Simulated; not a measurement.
# RbScSe2, r2SCAN: a self-consistent calculation at fixed positions

Program: an electronic-structure code (development build), plane waves with its own PAW datasets. The cell is a known structure type with other elements put in, then strained and with its atoms displaced. It was generated, and needn't be a real material.

## Input

Lengths are in Å, energies in eV and positions fractional. Keys for the starting density, mixing and convergence are left out.

```yaml
crystal:
  lattice:
    - [1.99296, 3.438151, 0.000988]
    - [-1.994586, 3.43909, 0.017278]
    - [-0.031579, -2.271615, 7.767817]
  atoms:
    - { symbol: Rb, position: [0.006861, 0.988544, 0.975403] }
    - { symbol: Sc, position: [0.530755, 0.480379, 0.507822] }
    - { symbol: Se, position: [0.2495, 0.126043, 0.691764] }
    - { symbol: Se, position: [0.718409, 0.834985, 0.305377] }
kpoints:
  mp_grid: { grid: [5, 5, 3], shift: [0.5, 0.0, 0.5] }
magnetization:
  spin_polarized: false
scf:
  occupations: { method: cold, width: 0.2413 }
  lower_state_search: "off"
hamiltonian:
  pseudopotentials: { kind: paw }
  xc: r2scan
basis:
  ecutwfc: 500
```

## Result

- Free energy: -16381.6064 eV per cell, -4095.4016 eV per atom (its zero depends on the PAW datasets)
- Energy extrapolated to zero smearing: -16381.6064 eV per cell
- Valence electrons: 52
- k-points at the start of the run: 38
- Spin: not polarised

Electrons near each atom are the smooth valence density's integral over a sphere (radii in Å: Rb 1.40, Sc 1.40, Se 1.40). The spheres may overlap, only waves up to 11 Å⁻¹ are summed, and the values aren't ionic charges.

| Atom | Electrons |
|---|---|
| Rb 1 | 7.52 |
| Sc 2 | 9.47 |
| Se 3 | 15.24 |
| Se 4 | 15.12 |

Long-wave Fourier components of the smooth valence density, as its integral over the cell times exp(-iG·r), in electrons:

| h k l | d, Å | Re | Im |
|---|---|---|---|
| 0 0 1 | 7.774 | -12.7 | 1.54 |
| 0 0 2 | 3.887 | -6.58 | 0.59 |
| 0 1 0 | 3.418 | 12.5 | 1.26 |
| 1 0 0 | 3.410 | -4.21 | 0.86 |
| 1 1 -1 | 3.399 | -6.72 | -1.44 |
| 1 0 -1 | 3.311 | -9.58 | -3.82 |
| 1 1 0 | 3.303 | -7.85 | -4.72 |
| 0 1 -1 | 3.300 | -10.8 | -1.76 |
| 0 1 1 | 2.982 | 21.6 | 2.92 |
| 1 0 1 | 2.963 | 31.0 | 1.27 |
| 1 1 -2 | 2.955 | 31.1 | 3.45 |
| 1 0 -2 | 2.779 | 12.7 | 0.56 |
| 1 1 1 | 2.775 | 13.9 | 5.16 |
| 0 1 -2 | 2.761 | -0.89 | -2.01 |

This state isn't known to be the ground state.
